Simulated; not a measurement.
# Pd6In2, PBE: a self-consistent calculation at fixed positions

Program: an electronic-structure code (development build), plane waves with its own PAW datasets. The cell is a known structure type with other elements put in, then strained and with its atoms displaced. It was generated, and needn't be a real material.

## Input

Lengths are in Å, energies in eV and positions fractional. Keys for the starting density, mixing and convergence are left out.

```yaml
crystal:
  lattice:
    - [5.582213, 0.112457, -0.113485]
    - [0.091017, 4.366925, -0.159244]
    - [-0.100015, -0.173404, 4.990562]
  atoms:
    - { symbol: Pd, position: [0.980775, 0.518761, 0.681154] }
    - { symbol: Pd, position: [0.535936, 0.958877, 0.39835] }
    - { symbol: In, position: [0.02889, 0.010408, 0.341309] }
    - { symbol: In, position: [0.502345, 0.461669, 0.696854] }
    - { symbol: Pd, position: [0.288276, 0.033765, 0.831481] }
    - { symbol: Pd, position: [0.765022, 0.049972, 0.775888] }
    - { symbol: Pd, position: [0.782581, 0.51274, 0.168642] }
    - { symbol: Pd, position: [0.256646, 0.519712, 0.185845] }
kpoints:
  mp_grid: { grid: [3, 4, 4], shift: [0.0, 0.0, 0.0] }
magnetization:
  spin_polarized: false
scf:
  occupations: { method: fermi_dirac }
  lower_state_search: "off"
hamiltonian:
  pseudopotentials: { kind: paw }
  xc: pbe
basis:
  ecutwfc: 420
```

## Result

- Free energy: -53032.3664 eV per cell, -6629.0458 eV per atom (its zero depends on the PAW datasets)
- Energy extrapolated to zero smearing: -53032.2946 eV per cell
- Valence electrons: 134
- k-points at the start of the run: 26
- Spin: not polarised

Electrons near each atom are the smooth valence density's integral over a sphere (radii in Å: Pd 1.40, In 1.40). The spheres may overlap, only waves up to 11 Å⁻¹ are summed, and the values aren't ionic charges.

| Atom | Electrons |
|---|---|
| Pd 1 | 17.54 |
| Pd 2 | 17.74 |
| In 3 | 11.77 |
| In 4 | 12.02 |
| Pd 5 | 17.53 |
| Pd 6 | 17.89 |
| Pd 7 | 17.46 |
| Pd 8 | 17.46 |

Long-wave Fourier components of the smooth valence density, as its integral over the cell times exp(-iG·r), in electrons:

| h k l | d, Å | Re | Im |
|---|---|---|---|
| 1 0 0 | 5.576 | 0.39 | 3.68 |
| 0 0 1 | 4.978 | -4.28 | 6.83 |
| 0 1 0 | 4.356 | -1.02 | -2.16 |
| 1 0 -1 | 3.786 | 6.75 | -6.12 |
| 1 0 1 | 3.645 | -0.99 | -4.50 |
| 1 1 0 | 3.499 | -11.5 | -0.04 |
| 0 1 -1 | 3.398 | -20.2 | -15.2 |
| 1 -1 0 | 3.370 | -13.1 | -0.43 |
| 0 1 1 | 3.170 | 1.00 | 8.63 |
| 1 1 -1 | 2.977 | 9.14 | -1.93 |
| 1 -1 1 | 2.832 | 10.8 | -10.8 |
| 2 0 0 | 2.788 | -7.30 | 7.53 |
| 1 1 1 | 2.761 | 1.31 | -4.87 |
| 1 -1 -1 | 2.751 | -1.26 | -2.69 |

This state isn't known to be the ground state.
